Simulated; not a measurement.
# Sc6Si6Co4, revPBE: a self-consistent calculation at fixed positions

Program: an electronic-structure code (development build), plane waves with its own PAW datasets. The cell is a known structure type with other elements put in, at an estimated volume. It was generated, and needn't be a real material.

## Input

Lengths are in Å, energies in eV and positions fractional. Keys for the starting density, mixing and convergence are left out.

```yaml
crystal:
  lattice:
    - [3.993304, 0.0, 0.0]
    - [1.996652, -4.861882, 0.0]
    - [0.0, 0.0, -12.967957]
  atoms:
    - { symbol: Sc, position: [0.141, 0.718, 0.75] }
    - { symbol: Sc, position: [0.859, 0.282, 0.25] }
    - { symbol: Si, position: [0.85, 0.3, 0.75] }
    - { symbol: Si, position: [0.15, 0.7, 0.25] }
    - { symbol: Si, position: [0.1203, 0.7594, 0.9596] }
    - { symbol: Si, position: [0.8797, 0.2406, 0.4596] }
    - { symbol: Si, position: [0.8797, 0.2406, 0.0404] }
    - { symbol: Si, position: [0.1203, 0.7594, 0.5404] }
    - { symbol: Sc, position: [0.417, 0.166, 0.8895] }
    - { symbol: Sc, position: [0.583, 0.834, 0.3895] }
    - { symbol: Sc, position: [0.583, 0.834, 0.1105] }
    - { symbol: Sc, position: [0.417, 0.166, 0.6105] }
    - { symbol: Co, position: [0.7099, 0.5802, 0.9055] }
    - { symbol: Co, position: [0.2901, 0.4198, 0.4055] }
    - { symbol: Co, position: [0.2901, 0.4198, 0.0945] }
    - { symbol: Co, position: [0.7099, 0.5802, 0.5945] }
kpoints:
  mp_grid: { grid: [5, 4, 2], shift: [0.0, 0.5, 0.0] }
magnetization:
  spin_polarized: false
scf:
  occupations: { method: gaussian, width: 0.0449 }
  lower_state_search: "off"
hamiltonian:
  pseudopotentials: { kind: paw }
  xc: revpbe
basis:
  ecutwfc: 420
```

## Result

- Free energy: -37192.9043 eV per cell, -2324.5565 eV per atom (its zero depends on the PAW datasets)
- Energy extrapolated to zero smearing: -37192.9000 eV per cell
- Valence electrons: 158
- k-points at the start of the run: 20
- Spin: not polarised

Electrons near each atom are the smooth valence density's integral over a sphere (radii in Å: Sc 1.40, Si 1.40, Co 1.39). The spheres may overlap, only waves up to 11 Å⁻¹ are summed, and the values aren't ionic charges.

| Atom | Electrons |
|---|---|
| Sc 1 | 9.58 |
| Sc 2 | 9.58 |
| Si 3 | 3.55 |
| Si 4 | 3.55 |
| Si 5 | 3.70 |
| Si 6 | 3.70 |
| Si 7 | 3.70 |
| Si 8 | 3.70 |
| Sc 9 | 9.60 |
| Sc 10 | 9.60 |
| Sc 11 | 9.60 |
| Sc 12 | 9.60 |
| Co 13 | 17.04 |
| Co 14 | 17.04 |
| Co 15 | 17.04 |
| Co 16 | 17.04 |

Long-wave Fourier components of the smooth valence density, as its integral over the cell times exp(-iG·r), in electrons:

| h k l | d, Å | Re | Im |
|---|---|---|---|
| 0 0 2 | 6.484 | 16.1 | 0.00 |
| 0 1 0 | 4.862 | -39.9 | 0.00 |
| 0 1 1 | 4.552 | -11.7 | 0.00 |
| 0 1 -1 | 4.552 | 11.7 | 0.00 |
| 0 1 2 | 3.890 | -11.0 | 0.00 |
| 0 1 -2 | 3.890 | -11.0 | 0.00 |
| 1 0 0 | 3.694 | -23.0 | 0.00 |
| 1 1 0 | 3.694 | -23.0 | 0.00 |
| 1 0 1 | 3.553 | -10.8 | 0.00 |
| 1 0 -1 | 3.553 | 10.8 | 0.00 |
| 1 1 1 | 3.553 | 10.8 | 0.00 |
| 1 1 -1 | 3.553 | -10.8 | 0.00 |
| 0 0 4 | 3.242 | -44.1 | 0.00 |
| 0 1 3 | 3.231 | 2.27 | 0.00 |

This state isn't known to be the ground state.
